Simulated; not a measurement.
# W3Al5, a composed functional: a self-consistent calculation at fixed positions

Program: an electronic-structure code (development build), plane waves with its own PAW datasets. The cell is a crystal's, with a point defect. It was generated, and needn't be a real material.

## Input

Lengths are in Å, energies in eV and positions fractional. Keys for the starting density, mixing and convergence are left out.

```yaml
crystal:
  lattice:
    - [4.657588, 0.019036, -0.015888]
    - [-2.312309, 4.083194, -0.067098]
    - [-0.022131, -0.120701, 6.507737]
  atoms:
    - { symbol: W, position: [0.550971, 0.499419, 0.17095] }
    - { symbol: W, position: [0.055972, 0.510281, 0.855063] }
    - { symbol: W, position: [0.517466, 0.99855, 0.502848] }
    - { symbol: Al, position: [0.640757, 0.792742, 0.855675] }
    - { symbol: Al, position: [0.821907, 0.692831, 0.506829] }
    - { symbol: Al, position: [0.190478, 0.869853, 0.183668] }
    - { symbol: Al, position: [0.297872, 0.188109, 0.844653] }
    - { symbol: Al, position: [0.201871, 0.330969, 0.49995] }
kpoints:
  mp_grid: { grid: [5, 5, 3], shift: [0.5, 0.0, 0.0] }
magnetization:
  spin_polarized: false
scf:
  occupations: { method: cold, width: 0.1312 }
  lower_state_search: "off"
hamiltonian:
  pseudopotentials: { kind: paw }
  xc: { exchange: r2scan, correlation: pbe }
basis:
  ecutwfc: 500
```

## Result

- Free energy: -33881.6371 eV per cell, -4235.2046 eV per atom (its zero depends on the PAW datasets)
- Energy extrapolated to zero smearing: -33881.6326 eV per cell
- Valence electrons: 57
- k-points at the start of the run: 38
- Spin: not polarised

Electrons near each atom are the smooth valence density's integral over a sphere (radii in Å: W 1.40, Al 1.40). The spheres may overlap, only waves up to 11 Å⁻¹ are summed, and the values aren't ionic charges.

| Atom | Electrons |
|---|---|
| W 1 | 12.64 |
| W 2 | 12.65 |
| W 3 | 12.56 |
| Al 4 | 2.80 |
| Al 5 | 2.81 |
| Al 6 | 2.68 |
| Al 7 | 2.96 |
| Al 8 | 2.64 |

Long-wave Fourier components of the smooth valence density, as its integral over the cell times exp(-iG·r), in electrons:

| h k l | d, Å | Re | Im |
|---|---|---|---|
| 0 0 1 | 6.504 | 0.16 | 0.79 |
| 0 1 0 | 4.090 | -9.21 | 1.79 |
| 1 0 0 | 4.061 | -9.64 | -0.79 |
| 1 -1 0 | 4.034 | -6.76 | -0.12 |
| 0 1 -1 | 3.522 | -17.0 | -0.30 |
| 1 0 -1 | 3.483 | 4.43 | -14.4 |
| 1 -1 1 | 3.447 | 1.41 | -13.3 |
| 1 -1 -1 | 3.409 | 11.7 | 11.2 |
| 1 0 1 | 3.408 | 12.5 | 10.4 |
| 0 1 1 | 3.407 | -16.3 | 1.22 |
| 0 0 2 | 3.252 | 2.12 | 1.52 |
| 0 1 -2 | 2.593 | 10.9 | 1.09 |
| 1 0 -2 | 2.569 | -7.77 | -9.82 |
| 1 -1 2 | 2.547 | -10.4 | -8.27 |

This state isn't known to be the ground state.
